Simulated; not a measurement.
# NiNb2Cl6, a composed functional +U: a self-consistent calculation at fixed positions

Program: an electronic-structure code (development build), plane waves with its own PAW datasets. The cell is a known structure type with other elements put in, then strained and with its atoms displaced. It was generated, and needn't be a real material.

## Input

Lengths are in Å, energies in eV and positions fractional. Keys for the starting density, mixing and convergence are left out.

```yaml
crystal:
  lattice:
    - [-0.009371, 4.505134, 4.520956]
    - [4.601315, -0.024082, 4.535667]
    - [4.605901, 4.524432, -0.028668]
  atoms:
    - { symbol: Ni, position: [0.006783, 0.991898, 0.998489] }
    - { symbol: Nb, position: [0.260482, 0.258925, 0.250861] }
    - { symbol: Nb, position: [0.727246, 0.754106, 0.775546] }
    - { symbol: Cl, position: [0.763278, 0.225394, 0.244507] }
    - { symbol: Cl, position: [0.23052, 0.767127, 0.236747] }
    - { symbol: Cl, position: [0.232338, 0.743957, 0.769843] }
    - { symbol: Cl, position: [0.764086, 0.225771, 0.767955] }
    - { symbol: Cl, position: [0.238692, 0.23291, 0.7668] }
    - { symbol: Cl, position: [0.789194, 0.751582, 0.244113] }
kpoints:
  mp_grid: { grid: [4, 4, 4], shift: [0.0, 0.0, 0.0] }
magnetization:
  spin_polarized: false
scf:
  occupations: { method: fermi_dirac }
  lower_state_search: "off"
hamiltonian:
  pseudopotentials: { kind: paw }
  xc: { exchange: r2scan, correlation: pbesol }
  hubbard:
    projectors: all-electron-ortho-atomic
    sites: [{ species: Ni, l: d, u_eff: 4.05 }]
basis:
  ecutwfc: 500
```

## Result

- Free energy: -21507.1221 eV per cell, -2389.6802 eV per atom (its zero depends on the PAW datasets)
- Energy extrapolated to zero smearing: -21506.9311 eV per cell
- Valence electrons: 86
- k-points at the start of the run: 36
- Spin: not polarised

Electrons near each atom are the smooth valence density's integral over a sphere (radii in Å: Ni 1.38, Nb 1.40, Cl 1.28). The spheres may overlap, only waves up to 11 Å⁻¹ are summed, and the values aren't ionic charges.

| Atom | Electrons |
|---|---|
| Ni 1 | 18.76 |
| Nb 2 | 10.75 |
| Nb 3 | 10.76 |
| Cl 4 | 6.32 |
| Cl 5 | 6.35 |
| Cl 6 | 6.33 |
| Cl 7 | 6.32 |
| Cl 8 | 6.31 |
| Cl 9 | 6.36 |

Eigenvalues of the Hubbard occupation matrices (for one spin):

- Ni 1 3d: 0.42 0.94 0.98 0.99 0.99

Long-wave Fourier components of the smooth valence density, as its integral over the cell times exp(-iG·r), in electrons:

| h k l | d, Å | Re | Im |
|---|---|---|---|
| 0 0 1 | 5.285 | 20.5 | -0.05 |
| 0 1 0 | 5.277 | 18.6 | 0.96 |
| 1 0 0 | 5.254 | 18.0 | -0.88 |
| 1 1 1 | 5.240 | 19.9 | 0.15 |
| 0 1 1 | 4.608 | 7.70 | 3.00 |
| 1 1 0 | 4.543 | 7.94 | 2.15 |
| 1 0 1 | 4.527 | 7.74 | -1.31 |
| 1 0 -1 | 3.240 | 20.6 | 1.18 |
| 1 -1 0 | 3.231 | 20.7 | -0.51 |
| 1 2 1 | 3.230 | 20.7 | -1.61 |
| 1 1 2 | 3.228 | 20.5 | -3.10 |
| 0 1 -1 | 3.222 | 20.9 | 1.32 |
| 2 1 1 | 3.191 | 21.0 | 0.45 |
| 0 1 2 | 2.775 | 10.9 | 1.26 |

This state isn't known to be the ground state.
